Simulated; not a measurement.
# F6TiAg, PBE: a self-consistent calculation at fixed positions

Program: an electronic-structure code (development build), plane waves with its own PAW datasets. The cell is strained, with displaced atoms. It was generated, and needn't be a real material.

## Input

Lengths are in Å, energies in eV and positions fractional. Keys for the starting density, mixing and convergence are left out.

```yaml
crystal:
  lattice:
    - [5.497119, -0.047749, -0.166514]
    - [-2.662958, 4.426912, -0.039234]
    - [-0.261723, -3.034159, 5.146916]
  atoms:
    - { symbol: F, position: [0.577114, 0.45298, 0.731823] }
    - { symbol: F, position: [0.412638, 0.558688, 0.274895] }
    - { symbol: Ti, position: [0.492608, 0.97804, 0.494075] }
    - { symbol: F, position: [0.270881, 0.888857, 0.733195] }
    - { symbol: F, position: [0.727279, 0.116206, 0.264731] }
    - { symbol: F, position: [0.862791, 0.13581, 0.723338] }
    - { symbol: F, position: [0.142397, 0.878322, 0.270222] }
    - { symbol: Ag, position: [0.998473, 0.01787, 0.015977] }
kpoints:
  mp_grid: { grid: [4, 5, 4], shift: [0.5, 0.0, 0.0] }
magnetization:
  spin_polarized: false
scf:
  occupations: { method: cold, width: 0.0107 }
  lower_state_search: "off"
hamiltonian:
  pseudopotentials: { kind: paw }
  xc: pbe
basis:
  ecutwfc: 420
```

## Result

- Free energy: -14943.0133 eV per cell, -1867.8767 eV per atom (its zero depends on the PAW datasets)
- Energy extrapolated to zero smearing: -14943.0133 eV per cell
- Valence electrons: 73
- k-points at the start of the run: 40
- Spin: not polarised

Electrons near each atom are the smooth valence density's integral over a sphere (radii in Å: F 0.96, Ti 1.40, Ag 1.40). The spheres may overlap, only waves up to 11 Å⁻¹ are summed, and the values aren't ionic charges.

| Atom | Electrons |
|---|---|
| F 1 | 6.64 |
| F 2 | 6.73 |
| Ti 3 | 11.78 |
| F 4 | 6.64 |
| F 5 | 6.65 |
| F 6 | 6.67 |
| F 7 | 6.67 |
| Ag 8 | 17.71 |

Long-wave Fourier components of the smooth valence density, as the integral over the cell of the density times exp(-iG·r), in electrons:

| h k l | d, Å | Re | Im |
|---|---|---|---|
| 0 0 1 | 5.052 | 1.58 | -1.90 |
| 1 -1 0 | 4.478 | 3.64 | 2.95 |
| 1 0 0 | 4.363 | 1.79 | -0.72 |
| 0 1 -1 | 4.280 | 0.99 | -0.45 |
| 1 0 -1 | 4.137 | 26.9 | 1.85 |
| 1 -1 1 | 3.897 | 27.8 | -0.04 |
| 0 1 0 | 3.729 | 28.2 | -0.58 |
| 1 -1 -1 | 2.985 | 14.6 | 0.99 |
| 0 1 -2 | 2.941 | 15.7 | 2.29 |
| 1 0 1 | 2.828 | 16.3 | -0.50 |
| 2 -1 0 | 2.743 | 1.73 | 0.77 |
| 1 0 -2 | 2.647 | 6.82 | 3.55 |
| 1 1 -1 | 2.596 | 4.74 | 1.06 |
| 1 -2 1 | 2.578 | 4.99 | -0.84 |

This state isn't known to be the ground state.
